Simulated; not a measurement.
# Zn2Te4In2, PBE: a self-consistent calculation at fixed positions

Program: an electronic-structure code (development build), plane waves with its own PAW datasets. The cell is a known structure type with other elements put in, then strained and with its atoms displaced. It was generated, and needn't be a real material.

## Input

Lengths are in Å, energies in eV and positions fractional. Keys for the starting density, mixing and convergence are left out.

```yaml
crystal:
  lattice:
    - [-4.146339, 4.139043, 3.535408]
    - [4.152259, -4.196192, 3.609823]
    - [4.129616, 4.17947, -3.602838]
  atoms:
    - { symbol: Zn, position: [0.212177, 0.252407, 0.975767] }
    - { symbol: Zn, position: [0.735707, 0.745595, 0.997125] }
    - { symbol: Te, position: [0.680097, 0.181306, 0.844248] }
    - { symbol: Te, position: [0.154385, 0.29243, 0.491334] }
    - { symbol: Te, position: [0.312278, 0.792641, 0.113881] }
    - { symbol: Te, position: [0.813016, 0.664246, 0.495866] }
    - { symbol: In, position: [0.756661, 0.268971, 0.509787] }
    - { symbol: In, position: [0.230898, 0.756161, 0.511806] }
kpoints:
  mp_grid: { grid: [4, 4, 3], shift: [0.0, 0.5, 0.0] }
magnetization:
  spin_polarized: false
scf:
  occupations: { method: fermi_dirac, width: 0.0192 }
  lower_state_search: "off"
hamiltonian:
  pseudopotentials: { kind: paw }
  xc: pbe
basis:
  ecutwfc: 420
```

## Result

- Free energy: -45752.8786 eV per cell, -5719.1098 eV per atom (its zero depends on the PAW datasets)
- Energy extrapolated to zero smearing: -45752.8762 eV per cell
- Valence electrons: 114
- k-points at the start of the run: 24
- Spin: not polarised

Electrons near each atom are the smooth valence density's integral over a sphere (radii in Å: Zn 1.40, Te 1.40, In 1.40). The spheres may overlap, only waves up to 11 Å⁻¹ are summed, and the values aren't ionic charges.

| Atom | Electrons |
|---|---|
| Zn 1 | 10.75 |
| Zn 2 | 10.75 |
| Te 3 | 14.12 |
| Te 4 | 14.08 |
| Te 5 | 14.02 |
| Te 6 | 14.19 |
| In 7 | 11.60 |
| In 8 | 11.51 |

Long-wave Fourier components of the smooth valence density, as its integral over the cell times exp(-iG·r), in electrons:

| h k l | d, Å | Re | Im |
|---|---|---|---|
| 1 -1 0 | 5.881 | -10.9 | 1.79 |
| 0 0 1 | 5.857 | -9.84 | 4.54 |
| 0 1 -1 | 5.463 | -2.82 | 1.82 |
| 0 1 0 | 5.414 | -2.55 | -0.60 |
| 1 0 -1 | 5.405 | -2.99 | -2.16 |
| 1 0 0 | 5.377 | 5.16 | 1.37 |
| 1 -1 1 | 4.159 | 8.71 | 4.38 |
| 1 -1 -1 | 4.141 | 6.58 | 9.07 |
| 1 1 -1 | 3.572 | 7.31 | 1.66 |
| 1 -2 1 | 3.322 | 27.3 | -3.44 |
| 0 1 -2 | 3.312 | -31.6 | 3.51 |
| 1 -2 0 | 3.306 | -27.1 | 3.81 |
| 1 0 -2 | 3.294 | 28.5 | -4.13 |
| 2 -1 -1 | 3.283 | -23.3 | 1.54 |

This state isn't known to be the ground state.
